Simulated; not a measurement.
# Sr2F2TlCl, PBEsol: a self-consistent calculation at fixed positions

Program: an electronic-structure code (development build), plane waves with its own PAW datasets. The cell is a stack of two films. It was generated, and needn't be a real material.

## Input

Lengths are in Å, energies in eV and positions fractional. Keys for the starting density, mixing and convergence are left out.

```yaml
crystal:
  lattice:
    - [4.030581, 0.007676, -0.000667]
    - [0.010856, 5.693374, 0.00703]
    - [-0.001264, 0.009427, 7.614674]
  atoms:
    - { symbol: Sr, position: [0.819607, 0.996229, 0.142425] }
    - { symbol: Sr, position: [0.362968, 0.470575, 0.419958] }
    - { symbol: F, position: [0.868025, 0.463313, 0.184332] }
    - { symbol: F, position: [0.397673, 0.931322, 0.438235] }
    - { symbol: Tl, position: [0.155692, 0.605894, 0.750993] }
    - { symbol: Cl, position: [0.709134, 0.09758, 0.76693] }
kpoints:
  mp_grid: { grid: [5, 3, 3], shift: [0.0, 0.5, 0.5] }
magnetization:
  spin_polarized: false
scf:
  occupations: { method: fermi_dirac }
  lower_state_search: "off"
hamiltonian:
  pseudopotentials: { kind: paw }
  xc: pbesol
basis:
  ecutwfc: 420
```

## Result

- Free energy: -20947.0381 eV per cell, -3491.1730 eV per atom (its zero depends on the PAW datasets)
- Energy extrapolated to zero smearing: -20946.9987 eV per cell
- Valence electrons: 54
- k-points at the start of the run: 23
- Spin: not polarised

Electrons near each atom are the smooth valence density's integral over a sphere (radii in Å: Sr 1.40, F 0.96, Tl 1.40, Cl 1.28). The spheres may overlap, only waves up to 11 Å⁻¹ are summed, and the values aren't ionic charges.

| Atom | Electrons |
|---|---|
| Sr 1 | 7.94 |
| Sr 2 | 8.02 |
| F 3 | 6.63 |
| F 4 | 6.61 |
| Tl 5 | 11.22 |
| Cl 6 | 6.13 |

Long-wave Fourier components of the smooth valence density, as its integral over the cell times exp(-iG·r), in electrons:

| h k l | d, Å | Re | Im |
|---|---|---|---|
| 0 0 1 | 7.615 | -4.92 | -1.41 |
| 0 1 0 | 5.693 | -3.87 | 3.30 |
| 0 1 1 | 4.565 | -1.24 | -4.00 |
| 0 1 -1 | 4.554 | 6.09 | -0.45 |
| 1 0 0 | 4.031 | 1.47 | -0.95 |
| 0 0 2 | 3.807 | -10.9 | 0.04 |
| 1 0 -1 | 3.563 | 3.45 | 10.8 |
| 1 0 1 | 3.562 | 17.5 | 13.7 |
| 1 1 0 | 3.296 | 1.01 | 10.2 |
| 1 -1 0 | 3.284 | -14.5 | 8.18 |
| 0 1 2 | 3.168 | 5.17 | -0.66 |
| 0 1 -2 | 3.161 | 7.77 | 0.28 |
| 1 1 1 | 3.026 | -10.5 | 4.71 |
| 1 1 -1 | 3.023 | 12.0 | -0.58 |

This state isn't known to be the ground state.
